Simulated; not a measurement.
# BaB2, r2SCAN: a self-consistent calculation at fixed positions

Program: an electronic-structure code (development build), plane waves with its own PAW datasets. The cell is a known structure type with other elements put in, at an estimated volume. It was generated, and needn't be a real material.

## Input

Lengths are in Å, energies in eV and positions fractional. Keys for the starting density, mixing and convergence are left out.

```yaml
crystal:
  lattice:
    - [3.720893, 0.0, 0.0]
    - [-1.860446, 3.222392, 0.0]
    - [0.0, 0.0, 3.891444]
  atoms:
    - { symbol: Ba, position: [0.0, 0.0, 0.0] }
    - { symbol: B, position: [0.3333, 0.6667, 0.5] }
    - { symbol: B, position: [0.6666, 0.3333, 0.5] }
kpoints:
  mp_grid: { grid: [6, 6, 5], shift: [0.0, 0.0, 0.5] }
magnetization:
  spin_polarized: false
scf:
  occupations: { method: methfessel_paxton, width: 0.0157 }
  lower_state_search: "off"
hamiltonian:
  pseudopotentials: { kind: paw }
  xc: r2scan
basis:
  ecutwfc: 500
```

## Result

- Free energy: -6275.0446 eV per cell, -2091.6815 eV per atom (its zero depends on the PAW datasets)
- Energy extrapolated to zero smearing: -6275.0445 eV per cell
- Valence electrons: 16
- k-points at the start of the run: 39
- Spin: not polarised

Electrons near each atom are the smooth valence density's integral over a sphere (radii in Å: Ba 1.40, B 1.15). The spheres may overlap, only waves up to 11 Å⁻¹ are summed, and the values aren't ionic charges.

| Atom | Electrons |
|---|---|
| Ba 1 | 7.60 |
| B 2 | 2.55 |
| B 3 | 2.55 |

Long-wave Fourier components of the smooth valence density, as its integral over the cell times exp(-iG·r), in electrons:

| h k l | d, Å | Re | Im |
|---|---|---|---|
| 0 0 1 | 3.891 | 1.30 | 0.00 |
| 0 1 0 | 3.222 | 2.37 | 0.00 |
| 1 0 0 | 3.222 | 2.37 | 0.00 |
| 1 -1 0 | 3.222 | 2.37 | 0.00 |
| 0 1 1 | 2.482 | 3.16 | 0.00 |
| 0 1 -1 | 2.482 | 3.16 | 0.00 |
| 1 0 1 | 2.482 | 3.16 | 0.00 |
| 1 0 -1 | 2.482 | 3.16 | 0.00 |
| 1 -1 1 | 2.482 | 3.16 | 0.00 |
| 1 -1 -1 | 2.482 | 3.16 | 0.00 |
| 0 0 2 | 1.946 | 1.46 | 0.00 |
| 1 -2 0 | 1.860 | 1.01 | 0.00 |
| 1 1 0 | 1.860 | 1.01 | 0.00 |
| 2 -1 0 | 1.860 | 1.01 | 0.00 |

This state isn't known to be the ground state.
